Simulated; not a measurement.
# Be2B2Sr, a composed functional: a self-consistent calculation at fixed positions

Program: an electronic-structure code (development build), plane waves with its own PAW datasets. The cell is a known structure type with other elements put in, at an estimated volume. It was generated, and needn't be a real material.

## Input

Lengths are in Å, energies in eV and positions fractional. Keys for the starting density, mixing and convergence are left out.

```yaml
crystal:
  lattice:
    - [0.0, 3.622744, 0.0]
    - [3.622744, 0.0, 0.0]
    - [1.811372, 1.811372, -5.250907]
  atoms:
    - { symbol: Be, position: [0.75, 0.25, 0.5] }
    - { symbol: Be, position: [0.25, 0.75, 0.5] }
    - { symbol: B, position: [0.375, 0.375, 0.25] }
    - { symbol: B, position: [0.625, 0.625, 0.75] }
    - { symbol: Sr, position: [0.0, 0.0, 0.0] }
kpoints:
  mp_grid: { grid: [3, 3, 2], shift: [0, 0, 0] }
magnetization:
  spin_polarized: false
scf:
  occupations: { method: fermi_dirac, width: 0.0355 }
hamiltonian:
  pseudopotentials: { kind: paw }
  xc:
    exchange: hjs_pbesol
    correlation: pbesol
    exx: { coeff: 0.222, omega: 0.278 }
basis:
  ecutwfc: 420
```

## Result

The hybrid ran on the mesh above. Its free energy and density were then corrected to a 5×5×4 mesh, by adding the change that a PBEsol run showed between the two meshes.

- Free energy: -3994.2944 eV per cell, -798.8589 eV per atom (its zero depends on the PAW datasets)
- Valence electrons: 20
- k-points at the start of the run: 8
- Spin: not polarised

Electrons near each atom are the smooth valence density's integral over a sphere (radii in Å: Be 1.31, B 1.15, Sr 1.40). The spheres may overlap, only waves up to 11 Å⁻¹ are summed, and the values aren't ionic charges.

| Atom | Electrons |
|---|---|
| Be 1 | 1.83 |
| Be 2 | 1.83 |
| B 3 | 2.43 |
| B 4 | 2.43 |
| Sr 5 | 8.18 |

Long-wave Fourier components of the smooth valence density, as its integral over the cell times exp(-iG·r), in electrons:

| h k l | d, Å | Re | Im |
|---|---|---|---|
| 0 0 1 | 5.251 | 4.76 | 0.00 |
| 0 1 0 | 3.425 | 3.08 | 0.00 |
| 0 1 1 | 3.425 | 3.07 | 0.00 |
| 1 0 0 | 3.425 | 3.08 | 0.00 |
| 1 0 1 | 3.425 | 3.07 | 0.00 |
| 0 0 2 | 2.626 | 2.43 | 0.00 |
| 1 1 1 | 2.562 | 4.97 | 0.00 |
| 1 -1 0 | 2.562 | 4.96 | 0.00 |
| 0 1 2 | 2.517 | 4.96 | 0.00 |
| 0 1 -1 | 2.517 | 4.96 | 0.00 |
| 1 0 2 | 2.517 | 4.96 | 0.00 |
| 1 0 -1 | 2.517 | 4.96 | 0.00 |
| 1 1 0 | 2.302 | 3.48 | 0.00 |
| 1 1 2 | 2.302 | 3.49 | 0.00 |

This state isn't known to be the ground state.
